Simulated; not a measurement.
# Co3B2Ce, PBE: a self-consistent calculation at fixed positions

Program: an electronic-structure code (development build), plane waves with its own PAW datasets. The cell is strained, with displaced atoms. It was generated, and needn't be a real material.

## Input

Lengths are in Å, energies in eV and positions fractional. Keys for the starting density, mixing and convergence are left out.

```yaml
crystal:
  lattice:
    - [2.656181, 4.348095, 0.075057]
    - [-2.444846, 4.226081, 0.03705]
    - [0.022814, 0.038853, 3.173512]
  atoms:
    - { symbol: Co, position: [0.485509, 0.524167, 0.528619], spin: 3.0 }
    - { symbol: Co, position: [0.487232, 0.04276, 0.57529], spin: 3.0 }
    - { symbol: Co, position: [0.966796, 0.466339, 0.535606], spin: 3.0 }
    - { symbol: B, position: [0.348329, 0.275825, 0.960962] }
    - { symbol: B, position: [0.646115, 0.698916, 0.976237] }
    - { symbol: Ce, position: [0.962295, 0.995332, 0.035029], spin: 1.0 }
kpoints:
  mp_grid: { grid: [4, 4, 6], shift: [0.5, 0.0, 0.0] }
magnetization:
  spin_polarized: true
scf:
  occupations: { method: gaussian, width: 0.0319 }
hamiltonian:
  pseudopotentials: { kind: paw }
  xc: pbe
basis:
  ecutwfc: 420
```

## Result

- Free energy: -22266.3781 eV per cell, -3711.0630 eV per atom (its zero depends on the PAW datasets)
- Energy extrapolated to zero smearing: -22266.3769 eV per cell
- Valence electrons: 69
- k-points at the start of the run: 48
- Spin: collinear, with every site's spin moment under 0.01 μB

Electrons near each atom are the smooth valence density's integral over a sphere (radii in Å: Co 1.39, B 1.15, Ce 1.40). The spheres may overlap, only waves up to 11 Å⁻¹ are summed, and the values aren't ionic charges.

| Atom | Electrons |
|---|---|
| Co 1 | 17.15 |
| Co 2 | 17.89 |
| Co 3 | 17.11 |
| B 4 | 3.62 |
| B 5 | 3.03 |
| Ce 6 | 9.58 |

Long-wave Fourier components of the smooth valence density, as its integral over the cell times exp(-iG·r), in electrons:

| h k l | d, Å | Re | Im |
|---|---|---|---|
| 1 0 0 | 4.476 | -10.1 | 2.30 |
| 0 1 0 | 4.289 | -8.24 | -4.63 |
| 1 1 0 | 4.282 | -8.61 | -2.44 |
| 0 0 1 | 3.172 | -29.1 | 10.8 |
| 1 0 1 | 2.619 | 13.0 | -5.64 |
| 1 1 1 | 2.580 | 11.2 | -2.45 |
| 1 0 -1 | 2.558 | 12.1 | 6.09 |
| 0 1 1 | 2.552 | 16.8 | 3.21 |
| 0 1 -1 | 2.550 | 13.2 | 3.70 |
| 1 -1 0 | 2.548 | -6.19 | -0.67 |
| 2 1 0 | 2.544 | -4.58 | -6.58 |
| 1 1 -1 | 2.519 | 10.3 | 10.4 |
| 1 2 0 | 2.441 | -7.57 | 15.1 |
| 2 0 0 | 2.238 | 31.7 | 8.87 |

This state isn't known to be the ground state. An open f shell has many self-consistent states, and a run often ends in a higher one.
